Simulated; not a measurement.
# Sn3Rh3Dy3, a composed functional: a self-consistent calculation at fixed positions

Program: an electronic-structure code (development build), plane waves with its own PAW datasets. The cell is a known structure type with other elements put in, at an estimated volume. It was generated, and needn't be a real material.

## Input

Lengths are in Å, energies in eV and positions fractional. Keys for the starting density, mixing and convergence are left out.

```yaml
crystal:
  lattice:
    - [7.51323, 0.0, 0.0]
    - [-3.756615, 6.506649, 0.0]
    - [0.0, 0.0, 3.90346]
  atoms:
    - { symbol: Sn, position: [0.245, 0.0, 0.0] }
    - { symbol: Sn, position: [0.755, 0.755, 0.0] }
    - { symbol: Sn, position: [0.0, 0.245, 0.0] }
    - { symbol: Rh, position: [0.0, 0.0, 0.5] }
    - { symbol: Rh, position: [0.3333, 0.6667, 0.0] }
    - { symbol: Rh, position: [0.6667, 0.3333, 0.0] }
    - { symbol: Dy, position: [0.585, 0.0, 0.5] }
    - { symbol: Dy, position: [0.415, 0.415, 0.5] }
    - { symbol: Dy, position: [0.0, 0.585, 0.5] }
kpoints:
  mp_grid: { grid: [3, 3, 5], shift: [0.0, 0.0, 0.5] }
magnetization:
  spin_polarized: false
scf:
  occupations: { method: fermi_dirac }
  lower_state_search: "off"
hamiltonian:
  pseudopotentials: { kind: paw }
  xc:
    exchange: { pbe: { weight: 1.0, kappa: 0.611, mu: 0.1288 } }
    correlation: lda
basis:
  ecutwfc: 420
```

## Result

- Free energy: -68839.2537 eV per cell, -7648.8060 eV per atom (its zero depends on the PAW datasets)
- Energy extrapolated to zero smearing: -68838.1021 eV per cell
- Valence electrons: 153
- k-points at the start of the run: 12
- Spin: not polarised

Electrons near each atom are the smooth valence density's integral over a sphere (radii in Å: Sn 1.40, Rh 1.40, Dy 1.40). The spheres may overlap, only waves up to 11 Å⁻¹ are summed, and the values aren't ionic charges.

| Atom | Electrons |
|---|---|
| Sn 1 | 12.44 |
| Sn 2 | 12.44 |
| Sn 3 | 12.44 |
| Rh 4 | 16.53 |
| Rh 5 | 16.28 |
| Rh 6 | 16.28 |
| Dy 7 | 17.97 |
| Dy 8 | 17.97 |
| Dy 9 | 17.97 |

Long-wave Fourier components of the smooth valence density, as its integral over the cell times exp(-iG·r), in electrons:

| h k l | d, Å | Re | Im |
|---|---|---|---|
| 0 1 0 | 6.507 | 0.16 | 0.00 |
| 1 0 0 | 6.507 | 0.16 | 0.00 |
| 1 -1 0 | 6.507 | 0.15 | 0.00 |
| 0 0 1 | 3.904 | -1.90 | 0.00 |
| 1 1 0 | 3.757 | 10.7 | 8.89 |
| 1 -2 0 | 3.757 | 10.7 | 8.89 |
| 2 -1 0 | 3.757 | 10.7 | -8.89 |
| 0 1 1 | 3.347 | -4.21 | 0.00 |
| 0 1 -1 | 3.347 | -4.21 | 0.00 |
| 1 0 1 | 3.347 | -4.21 | 0.00 |
| 1 0 -1 | 3.347 | -4.21 | 0.00 |
| 1 -1 1 | 3.347 | -4.22 | 0.00 |
| 1 -1 -1 | 3.347 | -4.22 | 0.00 |
| 0 2 0 | 3.253 | 17.6 | 0.00 |

This state isn't known to be the ground state.
